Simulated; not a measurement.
# Na3H3Ca5Se5, a composed functional: a self-consistent calculation at fixed positions

Program: an electronic-structure code (development build), plane waves with its own PAW datasets. The cell is a stack of two films. It was generated, and needn't be a real material.

## Input

Lengths are in Å, energies in eV and positions fractional. Keys for the starting density, mixing and convergence are left out.

```yaml
crystal:
  lattice:
    - [3.700614, 0.011607, -0.01276]
    - [1.840255, -3.37781, -0.035802]
    - [-0.092643, 0.246663, 28.33871]
  atoms:
    - { symbol: Na, position: [0.773112, 0.308999, 0.020028] }
    - { symbol: Na, position: [0.247639, 0.593428, 0.102295] }
    - { symbol: Na, position: [0.45937, 0.957617, 0.19589] }
    - { symbol: H, position: [0.468401, 0.959162, 0.055549] }
    - { symbol: H, position: [0.847692, 0.297244, 0.145777] }
    - { symbol: H, position: [0.082854, 0.662067, 0.233951] }
    - { symbol: Ca, position: [0.768399, 0.216939, 0.356253] }
    - { symbol: Ca, position: [0.131463, 0.575731, 0.509678] }
    - { symbol: Ca, position: [0.423185, 0.981892, 0.665468] }
    - { symbol: Ca, position: [0.733228, 0.326392, 0.802664] }
    - { symbol: Ca, position: [0.133718, 0.632779, 0.944901] }
    - { symbol: Se, position: [0.040424, 0.673283, 0.278332] }
    - { symbol: Se, position: [0.468971, 0.881282, 0.445954] }
    - { symbol: Se, position: [0.776084, 0.243021, 0.576908] }
    - { symbol: Se, position: [0.15012, 0.610087, 0.734323] }
    - { symbol: Se, position: [0.405437, 0.967998, 0.875818] }
kpoints:
  mp_grid: { grid: [6, 5, 1], shift: [0.0, 0.5, 0.0] }
magnetization:
  spin_polarized: false
scf:
  occupations: { method: cold, width: 0.0179 }
  lower_state_search: "off"
hamiltonian:
  pseudopotentials: { kind: paw }
  xc: { exchange: slater, correlation: vwn5 }
basis:
  ecutwfc: 420
```

## Result

- Free energy: -40241.8129 eV per cell, -2515.1133 eV per atom (its zero depends on the PAW datasets)
- Energy extrapolated to zero smearing: -40241.8126 eV per cell
- Valence electrons: 160
- k-points at the start of the run: 16
- Spin: not polarised

Electrons near each atom are the smooth valence density's integral over a sphere (radii in Å: Na 1.40, H 0.66, Ca 1.40, Se 1.40). The spheres may overlap, only waves up to 11 Å⁻¹ are summed, and the values aren't ionic charges.

| Atom | Electrons |
|---|---|
| Na 1 | 8.41 |
| Na 2 | 8.27 |
| Na 3 | 8.23 |
| H 4 | 0.57 |
| H 5 | 0.57 |
| H 6 | 0.91 |
| Ca 7 | 8.35 |
| Ca 8 | 8.54 |
| Ca 9 | 8.40 |
| Ca 10 | 8.49 |
| Ca 11 | 8.49 |
| Se 12 | 15.43 |
| Se 13 | 15.02 |
| Se 14 | 15.00 |
| Se 15 | 15.14 |
| Se 16 | 15.09 |

Long-wave Fourier components of the smooth valence density, as its integral over the cell times exp(-iG·r), in electrons:

| h k l | d, Å | Re | Im |
|---|---|---|---|
| 0 0 1 | 28.335 | -10.0 | 10.5 |
| 0 0 2 | 14.168 | -2.54 | 8.96 |
| 0 0 3 | 9.445 | -5.98 | 5.63 |
| 0 0 4 | 7.084 | 10.1 | -2.13 |
| 0 0 5 | 5.667 | -12.4 | -4.33 |
| 0 0 6 | 4.723 | -16.5 | -2.55 |
| 0 0 7 | 4.048 | 22.0 | -13.7 |
| 0 0 8 | 3.542 | -2.21 | 7.78 |
| 0 1 0 | 3.383 | -0.26 | 12.2 |
| 0 1 -1 | 3.366 | -16.5 | 2.61 |
| 0 1 1 | 3.352 | 4.52 | 1.27 |
| 0 1 -2 | 3.304 | 12.3 | -22.8 |
| 0 1 2 | 3.278 | -5.94 | -2.33 |
| 1 0 0 | 3.255 | -3.63 | -10.9 |

This state isn't known to be the ground state.
